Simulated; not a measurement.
# CsCrPS7, a composed functional: a self-consistent calculation at fixed positions

Program: an electronic-structure code (development build), plane waves with its own PAW datasets. The cell is a crystal's, with a point defect. It was generated, and needn't be a real material.

## Input

Lengths are in Å, energies in eV and positions fractional. Keys for the starting density, mixing and convergence are left out.

```yaml
crystal:
  lattice:
    - [4.298653, 4.774248, 0.00581]
    - [4.315432, -4.789341, 0.047011]
    - [0.851184, 0.027317, -6.697785]
  atoms:
    - { symbol: Cs, position: [0.887192, 0.106308, 0.992794] }
    - { symbol: Cr, position: [0.486903, 0.500791, 0.488247] }
    - { symbol: P, position: [0.954378, 0.657862, 0.564723] }
    - { symbol: S, position: [0.68562, 0.65263, 0.769048] }
    - { symbol: S, position: [0.350741, 0.334422, 0.256034] }
    - { symbol: S, position: [0.840551, 0.511121, 0.336934] }
    - { symbol: S, position: [0.489515, 0.146294, 0.652104] }
    - { symbol: S, position: [0.176598, 0.536111, 0.715632] }
    - { symbol: S, position: [0.455326, 0.808491, 0.279027] }
    - { symbol: S, position: [0.018863, 0.004585, 0.494962] }
kpoints:
  mp_grid: { grid: [3, 3, 3], shift: [0.0, 0.0, 0.0] }
magnetization:
  spin_polarized: false
scf:
  occupations: { method: methfessel_paxton, width: 0.0228 }
  lower_state_search: "off"
hamiltonian:
  pseudopotentials: { kind: paw }
  xc: { exchange: r2scan, correlation: pbe }
basis:
  ecutwfc: 500
```

## Result

- Free energy: -16168.6119 eV per cell, -1616.8612 eV per atom (its zero depends on the PAW datasets)
- Energy extrapolated to zero smearing: -16168.6119 eV per cell
- Valence electrons: 70
- k-points at the start of the run: 14
- Spin: not polarised

Electrons near each atom are the smooth valence density's integral over a sphere (radii in Å: Cs 1.40, Cr 1.40, P 1.39, S 1.32). The spheres may overlap, only waves up to 11 Å⁻¹ are summed, and the values aren't ionic charges.

| Atom | Electrons |
|---|---|
| Cs 1 | 6.70 |
| Cr 2 | 13.43 |
| P 3 | 5.36 |
| S 4 | 5.33 |
| S 5 | 5.09 |
| S 6 | 5.48 |
| S 7 | 4.97 |
| S 8 | 5.47 |
| S 9 | 5.00 |
| S 10 | 5.12 |

Long-wave Fourier components of the smooth valence density, as its integral over the cell times exp(-iG·r), in electrons:

| h k l | d, Å | Re | Im |
|---|---|---|---|
| 0 0 1 | 6.703 | -21.6 | 0.58 |
| 0 1 0 | 6.389 | -14.6 | 0.92 |
| 1 0 0 | 6.361 | -8.46 | 2.50 |
| 1 0 1 | 4.849 | 8.21 | 7.61 |
| 0 1 1 | 4.832 | 12.4 | -4.18 |
| 1 -1 0 | 4.782 | 14.6 | 1.16 |
| 0 1 -1 | 4.442 | 15.5 | -4.14 |
| 1 0 -1 | 4.409 | 11.8 | 0.71 |
| 1 1 0 | 4.276 | 7.95 | 2.22 |
| 1 -1 1 | 3.909 | -8.41 | 6.68 |
| 1 -1 -1 | 3.877 | -10.5 | 9.63 |
| 1 1 1 | 3.819 | -11.3 | -4.77 |
| 1 1 -1 | 3.423 | -0.64 | 0.31 |
| 0 0 2 | 3.351 | 3.73 | 1.15 |

This state isn't known to be the ground state.
